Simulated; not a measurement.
# Au2SbTl, RPBE: a self-consistent calculation at fixed positions

Program: an electronic-structure code (development build), plane waves with its own PAW datasets. The cell is a known structure type with other elements put in, at an estimated volume. It was generated, and needn't be a real material.

## Input

Lengths are in Å, energies in eV and positions fractional. Keys for the starting density, mixing and convergence are left out.

```yaml
crystal:
  lattice:
    - [2.014708, 3.489575, 0.0]
    - [-2.014708, 3.489575, 0.0]
    - [0.0, -2.32638, 7.07326]
  atoms:
    - { symbol: Au, position: [0.243, 0.243, 0.729] }
    - { symbol: Au, position: [0.757, 0.757, 0.271] }
    - { symbol: Sb, position: [0.5, 0.5, 0.5] }
    - { symbol: Tl, position: [0.0, 0.0, 0.0] }
kpoints:
  mp_grid: { grid: [5, 5, 3], shift: [0.0, 0.0, 0.0] }
magnetization:
  spin_polarized: false
scf:
  occupations: { method: fermi_dirac }
  lower_state_search: "off"
hamiltonian:
  pseudopotentials: { kind: paw }
  xc: rpbe
basis:
  ecutwfc: 420
```

## Result

- Free energy: -44279.2878 eV per cell, -11069.8220 eV per atom (its zero depends on the PAW datasets)
- Energy extrapolated to zero smearing: -44279.2532 eV per cell
- Valence electrons: 66
- k-points at the start of the run: 24
- Spin: not polarised

Electrons near each atom are the smooth valence density's integral over a sphere (radii in Å: Au 1.40, Sb 1.40, Tl 1.40). The spheres may overlap, only waves up to 11 Å⁻¹ are summed, and the values aren't ionic charges.

| Atom | Electrons |
|---|---|
| Au 1 | 17.83 |
| Au 2 | 17.83 |
| Sb 3 | 13.02 |
| Tl 4 | 11.24 |

Long-wave Fourier components of the smooth valence density, as its integral over the cell times exp(-iG·r), in electrons:

| h k l | d, Å | Re | Im |
|---|---|---|---|
| 0 0 1 | 7.073 | -6.51 | 0.00 |
| 0 0 2 | 3.537 | -7.69 | 0.00 |
| 1 0 0 | 3.443 | -0.76 | 0.00 |
| 0 1 0 | 3.443 | -0.76 | 0.00 |
| 1 1 -1 | 3.443 | -0.75 | 0.00 |
| 1 0 -1 | 3.315 | -8.16 | 0.00 |
| 0 1 -1 | 3.315 | -8.16 | 0.00 |
| 1 1 0 | 3.315 | -8.16 | 0.00 |
| 0 1 1 | 2.915 | 37.7 | 0.00 |
| 1 0 1 | 2.915 | 37.7 | 0.00 |
| 1 1 -2 | 2.915 | 37.7 | 0.00 |
| 1 0 -2 | 2.695 | 2.70 | 0.00 |
| 0 1 -2 | 2.695 | 2.70 | 0.00 |
| 1 1 1 | 2.695 | 2.70 | 0.00 |

This state isn't known to be the ground state.
